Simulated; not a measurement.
# Au2Fe2B8O2H2Li2, PBE: a self-consistent calculation at fixed positions

Program: an electronic-structure code (development build), plane waves with its own PAW datasets. The cell is a stack of two films. It was generated, and needn't be a real material.

## Input

Lengths are in Å, energies in eV and positions fractional. Keys for the starting density, mixing and convergence are left out.

```yaml
crystal:
  lattice:
    - [3.276096, 0.010085, 0.007853]
    - [0.015952, 5.419583, 0.053493]
    - [0.023184, 0.099839, 9.752478]
  atoms:
    - { symbol: Au, position: [0.271971, 0.829664, 0.254422] }
    - { symbol: Au, position: [0.242259, 0.507597, 0.557942] }
    - { symbol: Fe, position: [0.684422, 0.168228, 0.40679] }
    - { symbol: Fe, position: [0.801387, 0.481138, 0.073968] }
    - { symbol: B, position: [0.284038, 0.534154, 0.234089] }
    - { symbol: B, position: [0.254723, 0.837121, 0.550058] }
    - { symbol: B, position: [0.192719, 0.12499, 0.232196] }
    - { symbol: B, position: [0.231909, 0.183881, 0.56748] }
    - { symbol: B, position: [0.673956, 0.882804, 0.38902] }
    - { symbol: B, position: [0.670126, 0.468576, 0.412804] }
    - { symbol: B, position: [0.848086, 0.775033, 0.087492] }
    - { symbol: B, position: [0.817957, 0.197359, 0.075519] }
    - { symbol: O, position: [0.486022, 0.29188, 0.736462] }
    - { symbol: O, position: [0.025025, 0.947869, 0.905313] }
    - { symbol: H, position: [0.491339, 0.536439, 0.73956] }
    - { symbol: H, position: [0.998768, 0.717071, 0.903176] }
    - { symbol: Li, position: [0.03162, 0.119276, 0.746028] }
    - { symbol: Li, position: [0.50008, 0.132001, 0.906514] }
kpoints:
  mp_grid: { grid: [6, 4, 2], shift: [0.5, 0.0, 0.0] }
magnetization:
  spin_polarized: false
scf:
  occupations: { method: fermi_dirac }
  lower_state_search: "off"
hamiltonian:
  pseudopotentials: { kind: paw }
  xc: pbe
basis:
  ecutwfc: 420
```

## Result

- Free energy: -38049.2038 eV per cell, -2113.8447 eV per atom (its zero depends on the PAW datasets)
- Energy extrapolated to zero smearing: -38049.0970 eV per cell
- Valence electrons: 114
- k-points at the start of the run: 24
- Spin: not polarised

Electrons near each atom are the smooth valence density's integral over a sphere (radii in Å: Au 1.40, Fe 1.40, B 1.15, O 0.95, H 0.66, Li 1.40). The spheres may overlap, only waves up to 11 Å⁻¹ are summed, and the values aren't ionic charges.

| Atom | Electrons |
|---|---|
| Au 1 | 19.49 |
| Au 2 | 18.97 |
| Fe 3 | 17.11 |
| Fe 4 | 16.92 |
| B 5 | 3.94 |
| B 6 | 3.20 |
| B 7 | 3.87 |
| B 8 | 3.54 |
| B 9 | 4.13 |
| B 10 | 3.53 |
| B 11 | 3.38 |
| B 12 | 3.67 |
| O 13 | 5.66 |
| O 14 | 5.66 |
| H 15 | 0.56 |
| H 16 | 0.60 |
| Li 17 | 4.51 |
| Li 18 | 4.09 |

Long-wave Fourier components of the smooth valence density, as its integral over the cell times exp(-iG·r), in electrons:

| h k l | d, Å | Re | Im |
|---|---|---|---|
| 0 0 1 | 9.751 | -13.3 | -21.6 |
| 0 1 0 | 5.419 | -7.10 | -5.50 |
| 0 0 2 | 4.875 | 7.35 | -4.41 |
| 0 1 1 | 4.777 | 13.2 | 1.50 |
| 0 1 -1 | 4.697 | -10.8 | 13.9 |
| 0 1 2 | 3.661 | -11.4 | 19.5 |
| 0 1 -2 | 3.589 | -23.4 | -38.1 |
| 1 0 0 | 3.276 | -1.81 | -4.46 |
| 0 0 3 | 3.250 | -1.80 | -0.40 |
| 1 0 1 | 3.110 | 17.5 | 15.8 |
| 1 0 -1 | 3.101 | 6.20 | 12.9 |
| 0 1 3 | 2.812 | -22.0 | 4.20 |
| 1 1 0 | 2.811 | 18.3 | 6.49 |
| 1 -1 0 | 2.796 | -19.2 | -8.51 |

This state isn't known to be the ground state.
